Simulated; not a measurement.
# Lu4P4O16, r2SCAN: a self-consistent calculation at fixed positions

Program: an electronic-structure code (development build), plane waves with its own PAW datasets. The cell is strained, with displaced atoms. It was generated, and needn't be a real material.

## Input

Lengths are in Å, energies in eV and positions fractional. Keys for the starting density, mixing and convergence are left out.

```yaml
crystal:
  lattice:
    - [-6.881302, -0.139226, 5.989448]
    - [3.446359, -3.403399, 3.080497]
    - [3.567072, 3.505599, 3.059416]
  atoms:
    - { symbol: Lu, position: [0.065414, 0.307735, 0.803758] }
    - { symbol: Lu, position: [0.570623, 0.805481, 0.30844] }
    - { symbol: Lu, position: [0.432446, 0.189359, 0.658215] }
    - { symbol: Lu, position: [0.923415, 0.668645, 0.194886] }
    - { symbol: P, position: [0.202592, 0.954991, 0.447023] }
    - { symbol: P, position: [0.690678, 0.431988, 0.955867] }
    - { symbol: P, position: [0.314618, 0.573908, 0.050535] }
    - { symbol: P, position: [0.817848, 0.04805, 0.594907] }
    - { symbol: O, position: [0.115552, 0.680999, 0.545635] }
    - { symbol: O, position: [0.618262, 0.192931, 0.041148] }
    - { symbol: O, position: [0.315166, 0.384, 0.908721] }
    - { symbol: O, position: [0.816986, 0.883292, 0.417839] }
    - { symbol: O, position: [0.106559, 0.009416, 0.184] }
    - { symbol: O, position: [0.602572, 0.518683, 0.679341] }
    - { symbol: O, position: [0.150806, 0.562347, 0.073641] }
    - { symbol: O, position: [0.642608, 0.055432, 0.602143] }
    - { symbol: O, position: [0.400854, 0.826743, 0.952948] }
    - { symbol: O, position: [0.875322, 0.323546, 0.474962] }
    - { symbol: O, position: [0.37001, 0.954743, 0.396945] }
    - { symbol: O, position: [0.851203, 0.406642, 0.927623] }
    - { symbol: O, position: [0.388727, 0.483867, 0.315625] }
    - { symbol: O, position: [0.894484, 0.965114, 0.834588] }
    - { symbol: O, position: [0.171782, 0.114239, 0.607792] }
    - { symbol: O, position: [0.68613, 0.623405, 0.111981] }
kpoints:
  mp_grid: { grid: [2, 4, 3], shift: [0.5, 0.0, 0.5] }
magnetization:
  spin_polarized: false
scf:
  occupations: { method: fermi_dirac, width: 0.0161 }
  lower_state_search: "off"
hamiltonian:
  pseudopotentials: { kind: paw }
  xc: r2scan
basis:
  ecutwfc: 500
```

## Result

- Free energy: -71141.5425 eV per cell, -2964.2309 eV per atom (its zero depends on the PAW datasets)
- Energy extrapolated to zero smearing: -71141.5425 eV per cell
- Valence electrons: 216
- k-points at the start of the run: 12
- Spin: not polarised

Electrons near each atom are the smooth valence density's integral over a sphere (radii in Å: Lu 1.40, P 1.39, O 0.95). The spheres may overlap, only waves up to 11 Å⁻¹ are summed, and the values aren't ionic charges.

| Atom | Electrons |
|---|---|
| Lu 1 | 22.86 |
| Lu 2 | 22.88 |
| Lu 3 | 22.88 |
| Lu 4 | 22.84 |
| P 5 | 8.37 |
| P 6 | 9.40 |
| P 7 | 9.52 |
| P 8 | 9.33 |
| O 9 | 5.81 |
| O 10 | 6.04 |
| O 11 | 5.93 |
| O 12 | 5.90 |
| O 13 | 5.84 |
| O 14 | 5.83 |
| O 15 | 5.96 |
| O 16 | 5.89 |
| O 17 | 5.91 |
| O 18 | 5.90 |
| O 19 | 5.89 |
| O 20 | 5.96 |
| O 21 | 5.94 |
| O 22 | 6.05 |
| O 23 | 5.94 |
| O 24 | 5.92 |

Long-wave Fourier components of the smooth valence density, as its integral over the cell times exp(-iG·r), in electrons:

| h k l | d, Å | Re | Im |
|---|---|---|---|
| 1 0 0 | 9.037 | -1.24 | 2.72 |
| 0 0 1 | 5.579 | -3.45 | -0.71 |
| 0 1 0 | 5.483 | -1.92 | -1.34 |
| 1 0 -1 | 4.984 | -0.83 | -1.91 |
| 1 -1 0 | 4.813 | 2.94 | 0.58 |
| 0 1 1 | 4.617 | 42.1 | 5.98 |
| 1 1 0 | 4.572 | -44.3 | -3.32 |
| 1 0 1 | 4.541 | 43.2 | 5.08 |
| 2 0 0 | 4.518 | 32.9 | 1.46 |
| 1 -1 -1 | 4.356 | 2.47 | 4.73 |
| 1 1 1 | 3.904 | 2.04 | 1.47 |
| 2 0 -1 | 3.704 | -7.23 | -3.55 |
| 2 -1 0 | 3.591 | 0.19 | -0.73 |
| 2 -1 -1 | 3.471 | 95.2 | -5.03 |

This state isn't known to be the ground state.
